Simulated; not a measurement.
# Ge2I6Cl2, r2SCAN: a self-consistent calculation at fixed positions

Program: an electronic-structure code (development build), plane waves with its own PAW datasets. The cell is a known structure type with other elements put in, then strained and with its atoms displaced. It was generated, and needn't be a real material.

## Input

Lengths are in Å, energies in eV and positions fractional. Keys for the starting density, mixing and convergence are left out.

```yaml
crystal:
  lattice:
    - [8.737577, -0.034938, 0.003281]
    - [-0.030359, 7.603442, 0.000476]
    - [-1.782584, 0.007519, 6.054061]
  atoms:
    - { symbol: Ge, position: [0.132673, 0.273652, 0.042403] }
    - { symbol: Ge, position: [0.875428, 0.717708, 0.918395] }
    - { symbol: I, position: [0.130566, 0.260006, 0.708241] }
    - { symbol: I, position: [0.874717, 0.743966, 0.328371] }
    - { symbol: I, position: [0.303902, 0.003681, 0.211712] }
    - { symbol: I, position: [0.67613, 0.494856, 0.820312] }
    - { symbol: I, position: [0.685224, 0.004307, 0.777062] }
    - { symbol: I, position: [0.302668, 0.462203, 0.155204] }
    - { symbol: Cl, position: [0.727763, 0.289449, 0.262989] }
    - { symbol: Cl, position: [0.285544, 0.765876, 0.663578] }
kpoints:
  mp_grid: { grid: [2, 3, 3], shift: [0.0, 0.5, 0.0] }
magnetization:
  spin_polarized: false
scf:
  occupations: { method: gaussian, width: 0.0754 }
  lower_state_search: "off"
hamiltonian:
  pseudopotentials: { kind: paw }
  xc: r2scan
basis:
  ecutwfc: 500
```

## Result

- Free energy: -55934.9423 eV per cell, -5593.4942 eV per atom (its zero depends on the PAW datasets)
- Energy extrapolated to zero smearing: -55934.9158 eV per cell
- Valence electrons: 144
- k-points at the start of the run: 10
- Spin: not polarised

Electrons near each atom are the smooth valence density's integral over a sphere (radii in Å: Ge 1.40, I 1.40, Cl 1.28). The spheres may overlap, only waves up to 11 Å⁻¹ are summed, and the values aren't ionic charges.

| Atom | Electrons |
|---|---|
| Ge 1 | 13.97 |
| Ge 2 | 12.84 |
| I 3 | 15.37 |
| I 4 | 15.05 |
| I 5 | 15.03 |
| I 6 | 15.09 |
| I 7 | 14.99 |
| I 8 | 15.47 |
| Cl 9 | 6.04 |
| Cl 10 | 6.04 |

Long-wave Fourier components of the smooth valence density, as its integral over the cell times exp(-iG·r), in electrons:

| h k l | d, Å | Re | Im |
|---|---|---|---|
| 1 0 0 | 8.383 | 13.9 | -1.87 |
| 0 1 0 | 7.603 | -6.37 | -4.69 |
| 0 0 1 | 6.055 | 28.7 | 4.56 |
| 1 0 -1 | 5.736 | 27.1 | -3.34 |
| 1 -1 0 | 5.653 | 25.8 | -3.95 |
| 1 1 0 | 5.611 | -32.6 | -0.24 |
| 0 1 1 | 4.737 | -6.85 | -8.91 |
| 0 1 -1 | 4.736 | -14.9 | -8.05 |
| 1 -1 -1 | 4.591 | 31.0 | 2.34 |
| 1 1 -1 | 4.567 | -21.5 | -0.21 |
| 1 0 1 | 4.359 | -21.9 | -4.20 |
| 2 0 0 | 4.191 | -47.7 | -2.77 |
| 2 0 -1 | 4.017 | -53.7 | -7.15 |
| 0 2 0 | 3.802 | -5.85 | 7.57 |

This state isn't known to be the ground state.
